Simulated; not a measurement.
# Zr2Os2, r2SCAN: a self-consistent calculation at fixed positions

Program: an electronic-structure code (development build), plane waves with its own PAW datasets. The cell is a slab in vacuum. It was generated, and needn't be a real material.

## Input

Lengths are in Å, energies in eV and positions fractional. Keys for the starting density, mixing and convergence are left out.

```yaml
crystal:
  lattice:
    - [4.681656, 0.0, 0.0]
    - [-0.080105, 3.351231, 0.0]
    - [0.0, 0.0, 19.44432423]
  atoms:
    - { symbol: Zr, position: [0.756945, 0.476517, 0.44358192] }
    - { symbol: Zr, position: [0.269632, 0.417595, 0.56285444] }
    - { symbol: Os, position: [0.258802, 0.942878, 0.43714556] }
    - { symbol: Os, position: [0.747512, 0.894189, 0.56276798] }
kpoints:
  mp_grid: { grid: [4, 5, 1], shift: [0.5, 0.0, 0.0] }
magnetization:
  spin_polarized: false
scf:
  occupations: { method: fermi_dirac, width: 0.0111 }
  lower_state_search: "off"
hamiltonian:
  pseudopotentials: { kind: paw }
  xc: r2scan
efield:
  axis: 3
  dipole_correction: true
basis:
  ecutwfc: 500
```

## Result

- Free energy: -31182.3395 eV per cell, -7795.5849 eV per atom (its zero depends on the PAW datasets)
- Energy extrapolated to zero smearing: -31182.3381 eV per cell
- Valence electrons: 56
- k-points at the start of the run: 10
- Spin: not polarised

Electrons near each atom are the smooth valence density's integral over a sphere (radii in Å: Zr 1.40, Os 1.40). The spheres may overlap, only waves up to 11 Å⁻¹ are summed, and the values aren't ionic charges.

| Atom | Electrons |
|---|---|
| Zr 1 | 9.99 |
| Zr 2 | 9.94 |
| Os 3 | 14.68 |
| Os 4 | 14.74 |

Long-wave Fourier components of the smooth valence density, as its integral over the cell times exp(-iG·r), in electrons:

| h k l | d, Å | Re | Im |
|---|---|---|---|
| 0 0 1 | 19.444 | -51.0 | 0.43 |
| 0 0 2 | 9.722 | 37.5 | -0.65 |
| 0 0 3 | 6.481 | -19.4 | 0.53 |
| 0 0 4 | 4.861 | 1.35 | -0.12 |
| 1 0 0 | 4.680 | -1.61 | 0.11 |
| 1 0 1 | 4.550 | -2.06 | -0.56 |
| 1 0 -1 | 4.550 | 4.98 | 0.14 |
| 1 0 2 | 4.217 | 5.14 | 1.10 |
| 1 0 -2 | 4.217 | -7.23 | -0.13 |
| 0 0 5 | 3.889 | 13.1 | -0.43 |
| 1 0 3 | 3.794 | -6.92 | -1.57 |
| 1 0 -3 | 3.794 | 7.91 | -0.07 |
| 1 0 4 | 3.372 | 7.16 | 1.81 |
| 1 0 -4 | 3.372 | -7.04 | 0.34 |

This state isn't known to be the ground state.
